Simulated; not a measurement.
# F6Rb2Th, r2SCAN: a self-consistent calculation at fixed positions

Program: an electronic-structure code (development build), plane waves with its own PAW datasets. The cell is strained, with displaced atoms. It was generated, and needn't be a real material.

## Input

Lengths are in Å, energies in eV and positions fractional. Keys for the starting density, mixing and convergence are left out.

```yaml
crystal:
  lattice:
    - [3.468613, 6.090127, 0.248769]
    - [-3.685251, 6.215203, 0.00048]
    - [0.138825, 0.08046, 3.858988]
  atoms:
    - { symbol: F, position: [0.225643, 0.74459, 0.523003] }
    - { symbol: F, position: [0.801781, 0.007553, 0.520531] }
    - { symbol: F, position: [0.990014, 0.232631, 0.512184] }
    - { symbol: Rb, position: [0.331471, 0.32538, 0.482228] }
    - { symbol: Rb, position: [0.669289, 0.644593, 0.514608] }
    - { symbol: F, position: [0.658983, 0.367708, 0.001192] }
    - { symbol: F, position: [0.35841, 0.977691, 0.054876] }
    - { symbol: F, position: [0.986053, 0.632772, 0.006197] }
    - { symbol: Th, position: [2.6e-05, 0.041125, 0.068553] }
kpoints:
  mp_grid: { grid: [3, 3, 5], shift: [0.5, 0.0, 0.0] }
magnetization:
  spin_polarized: false
scf:
  occupations: { method: cold, width: 0.0125 }
  lower_state_search: "off"
hamiltonian:
  pseudopotentials: { kind: paw }
  xc: r2scan
basis:
  ecutwfc: 500
```

## Result

- Free energy: -24674.5099 eV per cell, -2741.6122 eV per atom (its zero depends on the PAW datasets)
- Energy extrapolated to zero smearing: -24674.5099 eV per cell
- Valence electrons: 72
- k-points at the start of the run: 23
- Spin: not polarised

Electrons near each atom are the smooth valence density's integral over a sphere (radii in Å: F 0.96, Rb 1.40, Th 1.40). The spheres may overlap, only waves up to 11 Å⁻¹ are summed, and the values aren't ionic charges.

| Atom | Electrons |
|---|---|
| F 1 | 6.69 |
| F 2 | 6.75 |
| F 3 | 6.79 |
| Rb 4 | 7.46 |
| Rb 5 | 7.48 |
| F 6 | 6.71 |
| F 7 | 6.72 |
| F 8 | 6.67 |
| Th 9 | 8.38 |

Long-wave Fourier components of the smooth valence density, as its integral over the cell times exp(-iG·r), in electrons:

| h k l | d, Å | Re | Im |
|---|---|---|---|
| 0 1 0 | 6.274 | 5.24 | -1.99 |
| 1 1 0 | 6.146 | 9.85 | -4.13 |
| 1 0 0 | 6.074 | 10.2 | 1.18 |
| 0 0 1 | 3.849 | -5.94 | -2.69 |
| 1 2 0 | 3.612 | 2.80 | -6.43 |
| 1 -1 0 | 3.568 | 1.30 | -3.54 |
| 2 1 0 | 3.497 | 4.36 | 6.92 |
| 1 0 1 | 3.380 | -2.65 | 0.98 |
| 0 1 -1 | 3.343 | 1.68 | 3.34 |
| 1 1 1 | 3.327 | -3.35 | -2.50 |
| 0 1 1 | 3.223 | -1.12 | -2.32 |
| 1 1 -1 | 3.201 | -0.38 | -3.66 |
| 0 2 0 | 3.137 | -1.26 | -3.49 |
| 1 0 -1 | 3.137 | 1.17 | 0.90 |

This state isn't known to be the ground state.
